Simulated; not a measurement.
# YGa4Ti2, PBE: a self-consistent calculation at fixed positions

Program: an electronic-structure code (development build), plane waves with its own PAW datasets. The cell is strained, with displaced atoms. It was generated, and needn't be a real material.

## Input

Lengths are in Å, energies in eV and positions fractional. Keys for the starting density, mixing and convergence are left out.

```yaml
crystal:
  lattice:
    - [-3.524753, 3.502115, 2.805297]
    - [3.449868, -3.487422, 2.69566]
    - [3.556788, 3.519456, -2.787314]
  atoms:
    - { symbol: "Y", position: [0.961315, 0.93911, 0.983489] }
    - { symbol: Ga, position: [0.280885, 0.316228, 0.605772] }
    - { symbol: Ga, position: [0.289163, 0.664555, 0.96891] }
    - { symbol: Ga, position: [0.688911, 0.675328, 0.376372] }
    - { symbol: Ga, position: [0.6743, 0.296821, 0.007557] }
    - { symbol: Ti, position: [0.78535, 0.267643, 0.541125] }
    - { symbol: Ti, position: [0.235905, 0.733516, 0.506806] }
kpoints:
  mp_grid: { grid: [4, 4, 4], shift: [0.0, 0.0, 0.0] }
magnetization:
  spin_polarized: false
scf:
  occupations: { method: cold, width: 0.0574 }
  lower_state_search: "off"
hamiltonian:
  pseudopotentials: { kind: paw }
  xc: pbe
basis:
  ecutwfc: 420
```

## Result

- Free energy: -23982.8784 eV per cell, -3426.1255 eV per atom (its zero depends on the PAW datasets)
- Energy extrapolated to zero smearing: -23982.8785 eV per cell
- Valence electrons: 87
- k-points at the start of the run: 36
- Spin: not polarised

Electrons near each atom are the smooth valence density's integral over a sphere (radii in Å: Y 1.40, Ga 1.40, Ti 1.40). The spheres may overlap, only waves up to 11 Å⁻¹ are summed, and the values aren't ionic charges.

| Atom | Electrons |
|---|---|
| Y 1 | 8.85 |
| Ga 2 | 12.14 |
| Ga 3 | 12.15 |
| Ga 4 | 12.06 |
| Ga 5 | 12.04 |
| Ti 6 | 10.87 |
| Ti 7 | 10.81 |

Long-wave Fourier components of the smooth valence density, as its integral over the cell times exp(-iG·r), in electrons:

| h k l | d, Å | Re | Im |
|---|---|---|---|
| 0 0 1 | 4.982 | -5.93 | 4.50 |
| 1 -1 0 | 4.936 | -5.50 | 1.73 |
| 1 0 -1 | 4.383 | -12.5 | 0.20 |
| 1 0 0 | 4.341 | -3.52 | 0.16 |
| 0 1 -1 | 4.318 | -4.96 | 1.93 |
| 0 1 0 | 4.271 | -12.9 | 1.47 |
| 1 -1 1 | 3.511 | -10.2 | -6.83 |
| 1 -1 -1 | 3.502 | -2.69 | 0.78 |
| 1 0 -2 | 2.756 | 9.84 | 0.02 |
| 1 1 -1 | 2.750 | 25.4 | 5.25 |
| 2 -1 -1 | 2.747 | 12.9 | -0.44 |
| 0 1 -2 | 2.742 | 17.4 | 0.05 |
| 2 -1 0 | 2.738 | 15.1 | 2.17 |
| 1 0 1 | 2.725 | 11.3 | 3.79 |

This state isn't known to be the ground state.
